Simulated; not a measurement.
# Cr6Ir2, LDA with spin-orbit coupling: a self-consistent calculation at fixed positions

Program: an electronic-structure code (development build), plane waves with its own PAW datasets. The cell matches entry 1524369 of the Crystallography Open Database, at 0.970 times its volume per atom.

## Input

Lengths are in Å, energies in eV and positions fractional. Keys for the starting density, mixing and convergence are left out.

```yaml
crystal:
  lattice:
    - [4.638037, 0.0, 0.0]
    - [0.0, 4.638037, 0.0]
    - [0.0, 0.0, 4.638037]
  atoms:
    - { symbol: Cr, position: [0.25, 0.0, 0.5] }
    - { symbol: Cr, position: [0.5, 0.75, 0.0] }
    - { symbol: Cr, position: [0.75, 0.0, 0.5] }
    - { symbol: Cr, position: [0.5, 0.25, 0.0] }
    - { symbol: Cr, position: [0.0, 0.5, 0.75] }
    - { symbol: Cr, position: [0.0, 0.5, 0.25] }
    - { symbol: Ir, position: [0.0, 0.0, 0.0] }
    - { symbol: Ir, position: [0.5, 0.5, 0.5] }
kpoints:
  mp_grid: { grid: [4, 4, 4], shift: [0.0, 0.0, 0.0] }
magnetization:
  noncollinear: true
  spin_orbit: true
scf:
  occupations: { method: gaussian, width: 0.0373 }
hamiltonian:
  pseudopotentials: { kind: paw_fr }
  xc: lda
basis:
  ecutwfc: 420
```

## Result

- Free energy: -43327.2363 eV per cell, -5415.9045 eV per atom (its zero depends on the PAW datasets)
- Energy extrapolated to zero smearing: -43327.2307 eV per cell
- Valence electrons: 118
- k-points at the start of the run: 10
- Spin: spinor wavefunctions, with every site's spin moment under 0.01 μB

Electrons near each atom are the smooth valence density's integral over a sphere (radii in Å: Cr 1.40, Ir 1.40). The spheres may overlap, only waves up to 11 Å⁻¹ are summed, and the values aren't ionic charges.

| Atom | Electrons |
|---|---|
| Cr 1 | 13.93 |
| Cr 2 | 13.93 |
| Cr 3 | 13.93 |
| Cr 4 | 13.93 |
| Cr 5 | 13.93 |
| Cr 6 | 13.93 |
| Ir 7 | 16.37 |
| Ir 8 | 16.37 |

Long-wave Fourier components of the smooth valence density, as its integral over the cell times exp(-iG·r), in electrons:

| h k l | d, Å | Re | Im |
|---|---|---|---|
| 0 1 1 | 3.280 | 1.60 | 0.00 |
| 0 1 -1 | 3.280 | 1.60 | 0.00 |
| 1 0 1 | 3.280 | 1.60 | 0.00 |
| 1 0 -1 | 3.280 | 1.60 | 0.00 |
| 1 1 0 | 3.280 | 1.60 | 0.00 |
| 1 -1 0 | 3.280 | 1.60 | 0.00 |
| 0 0 2 | 2.319 | 29.9 | 0.00 |
| 0 2 0 | 2.319 | 29.9 | 0.00 |
| 2 0 0 | 2.319 | 29.9 | 0.00 |
| 0 1 2 | 2.074 | 27.2 | 0.00 |
| 0 1 -2 | 2.074 | 27.2 | 0.00 |
| 0 2 1 | 2.074 | -27.2 | 0.00 |
| 0 2 -1 | 2.074 | -27.2 | 0.00 |
| 1 0 2 | 2.074 | -27.2 | 0.00 |

This state isn't known to be the ground state.
